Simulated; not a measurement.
# Rh4Sr2, PBE with spin-orbit coupling: a self-consistent calculation at fixed positions

Program: an electronic-structure code (development build), plane waves with its own PAW datasets. The cell is strained, with displaced atoms. It was generated, and needn't be a real material.

## Input

Lengths are in Å, energies in eV and positions fractional. Keys for the starting density, mixing and convergence are left out.

```yaml
crystal:
  lattice:
    - [0.028711, 3.934487, 3.964427]
    - [3.930003, 0.020428, 3.972709]
    - [3.923348, 3.936114, 0.027084]
  atoms:
    - { symbol: Rh, position: [0.642821, 0.622816, 0.613336] }
    - { symbol: Rh, position: [0.113438, 0.636181, 0.614443] }
    - { symbol: Rh, position: [0.614758, 0.615702, 0.143759] }
    - { symbol: Rh, position: [0.625544, 0.129134, 0.60899] }
    - { symbol: Sr, position: [0.013795, 0.991613, 0.98635] }
    - { symbol: Sr, position: [0.260121, 0.244126, 0.241541] }
kpoints:
  mp_grid: { grid: [4, 4, 4], shift: [0.0, 0.0, 0.0] }
magnetization:
  noncollinear: true
  spin_orbit: true
scf:
  occupations: { method: cold, width: 0.243 }
hamiltonian:
  pseudopotentials: { kind: paw_fr }
  xc: pbe
basis:
  ecutwfc: 420
```

## Result

- Free energy: -32709.6545 eV per cell, -5451.6091 eV per atom (its zero depends on the PAW datasets)
- Energy extrapolated to zero smearing: -32709.6617 eV per cell
- Valence electrons: 88
- k-points at the start of the run: 36
- Spin: spinor wavefunctions, with every site's spin moment under 0.01 μB

Electrons near each atom are the smooth valence density's integral over a sphere (radii in Å: Rh 1.40, Sr 1.40). The spheres may overlap, only waves up to 11 Å⁻¹ are summed, and the values aren't ionic charges.

| Atom | Electrons |
|---|---|
| Rh 1 | 16.15 |
| Rh 2 | 16.16 |
| Rh 3 | 16.15 |
| Rh 4 | 16.15 |
| Sr 5 | 8.15 |
| Sr 6 | 8.15 |

Long-wave Fourier components of the smooth valence density, as its integral over the cell times exp(-iG·r), in electrons:

| h k l | d, Å | Re | Im |
|---|---|---|---|
| 1 1 1 | 4.568 | -11.2 | -13.9 |
| 0 1 0 | 4.537 | -12.6 | 12.7 |
| 0 0 1 | 4.527 | -15.8 | 9.75 |
| 1 0 0 | 4.524 | -11.9 | 13.2 |
| 1 1 0 | 3.955 | 0.66 | 0.10 |
| 1 0 1 | 3.925 | -0.34 | -0.02 |
| 0 1 1 | 3.912 | 0.84 | 0.28 |
| 1 2 1 | 2.794 | 8.24 | 0.99 |
| 2 1 1 | 2.792 | 8.42 | 1.02 |
| 0 1 -1 | 2.779 | 8.35 | -2.67 |
| 1 1 2 | 2.779 | 8.00 | 4.62 |
| 1 0 -1 | 2.769 | 8.04 | -5.96 |
| 1 -1 0 | 2.763 | 8.12 | -3.83 |
| 2 2 1 | 2.391 | 14.6 | -16.2 |

This state isn't known to be the ground state.
